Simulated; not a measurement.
# Cu3Mg, PBE: a self-consistent calculation at fixed positions

Program: an electronic-structure code (development build), plane waves with its own PAW datasets. The cell is a known structure type with other elements put in, then strained and with its atoms displaced. It was generated, and needn't be a real material.

## Input

Lengths are in Å, energies in eV and positions fractional. Keys for the starting density, mixing and convergence are left out.

```yaml
crystal:
  lattice:
    - [3.93034, -0.013195, -0.015953]
    - [-0.013195, 3.698772, -0.023688]
    - [-0.015953, -0.023688, 3.697689]
  atoms:
    - { symbol: Cu, position: [0.037539, 0.452935, 0.493529] }
    - { symbol: Cu, position: [0.5287, 0.036272, 0.470562] }
    - { symbol: Cu, position: [0.476394, 0.46463, 0.975754] }
    - { symbol: Mg, position: [0.989083, 0.958419, 0.032811] }
kpoints:
  mp_grid: { grid: [5, 5, 5], shift: [0.5, 0.0, 0.0] }
magnetization:
  spin_polarized: false
scf:
  occupations: { method: cold, width: 0.0681 }
  lower_state_search: "off"
hamiltonian:
  pseudopotentials: { kind: paw }
  xc: pbe
basis:
  ecutwfc: 420
```

## Result

- Free energy: -21799.1550 eV per cell, -5449.7888 eV per atom (its zero depends on the PAW datasets)
- Energy extrapolated to zero smearing: -21799.1559 eV per cell
- Valence electrons: 67
- k-points at the start of the run: 63
- Spin: not polarised

Electrons near each atom are the smooth valence density's integral over a sphere (radii in Å: Cu 1.40, Mg 1.40). The spheres may overlap, only waves up to 11 Å⁻¹ are summed, and the values aren't ionic charges.

| Atom | Electrons |
|---|---|
| Cu 1 | 18.66 |
| Cu 2 | 18.68 |
| Cu 3 | 18.66 |
| Mg 4 | 9.33 |

Long-wave Fourier components of the smooth valence density, as its integral over the cell times exp(-iG·r), in electrons:

| h k l | d, Å | Re | Im |
|---|---|---|---|
| 1 0 0 | 3.930 | -8.20 | -2.71 |
| 0 1 0 | 3.699 | -7.64 | -9.69 |
| 0 0 1 | 3.697 | -8.11 | -2.77 |
| 1 0 -1 | 2.704 | -7.71 | 0.71 |
| 1 -1 0 | 2.703 | -5.29 | 4.05 |
| 1 1 0 | 2.684 | -7.17 | 11.8 |
| 1 0 1 | 2.682 | -6.20 | -2.29 |
| 0 1 -1 | 2.632 | -6.92 | 11.0 |
| 0 1 1 | 2.598 | -6.71 | 0.45 |
| 1 1 -1 | 2.188 | 39.2 | -0.82 |
| 1 -1 1 | 2.186 | 40.1 | -4.32 |
| 1 -1 -1 | 2.178 | 39.9 | -10.8 |
| 1 1 1 | 2.157 | 40.0 | 5.29 |
| 2 0 0 | 1.965 | 36.8 | -4.99 |

This state isn't known to be the ground state.
